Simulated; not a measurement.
# ScInAg2, PBE: a self-consistent calculation at fixed positions

Program: an electronic-structure code (development build), plane waves with its own PAW datasets. The cell is strained, with displaced atoms. It was generated, and needn't be a real material.

## Input

Lengths are in Å, energies in eV and positions fractional. Keys for the starting density, mixing and convergence are left out.

```yaml
crystal:
  lattice:
    - [0.002779, 3.258495, 3.077746]
    - [3.424579, -0.204163, 3.284687]
    - [3.305085, 3.345943, -0.084669]
  atoms:
    - { symbol: Sc, position: [0.498233, 0.472525, 0.563936] }
    - { symbol: In, position: [0.06177, 0.028089, 0.98658] }
    - { symbol: Ag, position: [0.289653, 0.304785, 0.213014] }
    - { symbol: Ag, position: [0.758499, 0.857524, 0.662304] }
kpoints:
  mp_grid: { grid: [5, 5, 5], shift: [0.5, 0.5, 0.0] }
magnetization:
  spin_polarized: false
scf:
  occupations: { method: fermi_dirac }
  lower_state_search: "off"
hamiltonian:
  pseudopotentials: { kind: paw }
  xc: pbe
basis:
  ecutwfc: 420
```

## Result

- Free energy: -22914.6977 eV per cell, -5728.6744 eV per atom (its zero depends on the PAW datasets)
- Energy extrapolated to zero smearing: -22914.6737 eV per cell
- Valence electrons: 62
- k-points at the start of the run: 63
- Spin: not polarised

Electrons near each atom are the smooth valence density's integral over a sphere (radii in Å: Sc 1.40, In 1.40, Ag 1.40). The spheres may overlap, only waves up to 11 Å⁻¹ are summed, and the values aren't ionic charges.

| Atom | Electrons |
|---|---|
| Sc 1 | 9.73 |
| In 2 | 11.70 |
| Ag 3 | 18.26 |
| Ag 4 | 18.32 |

Long-wave Fourier components of the smooth valence density, as the integral over the cell of the density times exp(-iG·r), in electrons:

| h k l | d, Å | Re | Im |
|---|---|---|---|
| 0 1 0 | 4.047 | 5.87 | -5.46 |
| 0 0 1 | 3.860 | -2.15 | 2.00 |
| 1 1 1 | 3.731 | 3.23 | -3.24 |
| 1 0 0 | 3.720 | -1.94 | -3.06 |
| 1 0 1 | 3.393 | -11.3 | -11.5 |
| 0 1 1 | 3.360 | -12.0 | 0.87 |
| 1 1 0 | 3.213 | -7.53 | 13.2 |
| 0 1 -1 | 2.441 | 22.5 | -14.4 |
| 1 -1 0 | 2.427 | 29.9 | 4.99 |
| 1 2 1 | 2.364 | 24.0 | -18.1 |
| 1 1 2 | 2.350 | 28.9 | -2.74 |
| 1 0 -1 | 2.283 | 26.1 | -10.7 |
| 2 1 1 | 2.238 | 25.3 | -12.8 |
| 1 -1 1 | 2.113 | -4.04 | -3.30 |

This state isn't known to be the ground state.
